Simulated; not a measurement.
# Cl6HfTe4, a composed functional: a self-consistent calculation at fixed positions

Program: an electronic-structure code (development build), plane waves with its own PAW datasets. The cell is a known structure type with other elements put in, at an estimated volume, with no exact symmetry. It was generated, and needn't be a real material.

## Input

Lengths are in Å, energies in eV and positions fractional. Keys for the starting density, mixing and convergence are left out.

```yaml
crystal:
  lattice:
    - [6.9241623, 0.05384429, 0.01993858]
    - [0.69418563, 6.66819383, -0.02818665]
    - [2.02521006, 1.95268918, 7.31860813]
  atoms:
    - { symbol: Cl, position: [0.120082, 0.64079, 0.106584] }
    - { symbol: Cl, position: [0.868965, 0.341653, 0.888325] }
    - { symbol: Hf, position: [0.997381, 0.999398, 0.997423] }
    - { symbol: Cl, position: [0.207861, 0.015951, 0.690875] }
    - { symbol: Cl, position: [0.774116, 0.96024, 0.309292] }
    - { symbol: Cl, position: [0.274302, 0.127367, 0.082191] }
    - { symbol: Cl, position: [0.724245, 0.870301, 0.919826] }
    - { symbol: Te, position: [0.489121, 0.428828, 0.289765] }
    - { symbol: Te, position: [0.500888, 0.566146, 0.725334] }
    - { symbol: Te, position: [0.274666, 0.695468, 0.465905] }
    - { symbol: Te, position: [0.724177, 0.340925, 0.531779] }
kpoints:
  mp_grid: { grid: [3, 3, 3], shift: [0.5, 0.5, 0.5] }
magnetization:
  spin_polarized: false
scf:
  occupations: { method: cold, width: 0.043 }
  lower_state_search: "off"
hamiltonian:
  pseudopotentials: { kind: paw }
  xc: { exchange: pbe, correlation: lyp }
basis:
  ecutwfc: 420
```

## Result

- Free energy: -50108.5507 eV per cell, -4555.3228 eV per atom (its zero depends on the PAW datasets)
- Energy extrapolated to zero smearing: -50108.5507 eV per cell
- Valence electrons: 132
- k-points at the start of the run: 14
- Spin: not polarised

Electrons near each atom are the smooth valence density's integral over a sphere (radii in Å: Cl 1.28, Hf 1.40, Te 1.40). The spheres may overlap, only waves up to 11 Å⁻¹ are summed, and the values aren't ionic charges.

| Atom | Electrons |
|---|---|
| Cl 1 | 6.24 |
| Cl 2 | 6.27 |
| Hf 3 | 23.97 |
| Cl 4 | 6.26 |
| Cl 5 | 6.24 |
| Cl 6 | 6.22 |
| Cl 7 | 6.24 |
| Te 8 | 14.03 |
| Te 9 | 14.05 |
| Te 10 | 14.00 |
| Te 11 | 14.08 |

Long-wave Fourier components of the smooth valence density, as its integral over the cell times exp(-iG·r), in electrons:

| h k l | d, Å | Re | Im |
|---|---|---|---|
| 0 0 1 | 7.321 | 6.23 | 0.52 |
| 1 0 0 | 6.675 | 0.28 | -0.04 |
| 0 1 0 | 6.448 | -0.80 | 1.68 |
| 1 0 1 | 5.667 | 29.3 | 1.26 |
| 0 1 1 | 5.586 | 34.1 | -1.21 |
| 1 1 1 | 4.849 | 13.2 | 5.12 |
| 1 1 0 | 4.741 | 60.2 | -0.98 |
| 1 -1 0 | 4.540 | 23.9 | -1.55 |
| 1 0 -1 | 4.425 | 38.9 | 0.05 |
| 0 1 -1 | 4.329 | 35.4 | -0.72 |
| 1 -1 -1 | 3.879 | 32.1 | 2.30 |
| 1 -1 1 | 3.839 | 27.4 | 3.40 |
| 0 0 2 | 3.661 | 19.2 | 2.78 |
| 1 0 2 | 3.600 | 24.4 | -0.89 |

This state isn't known to be the ground state.
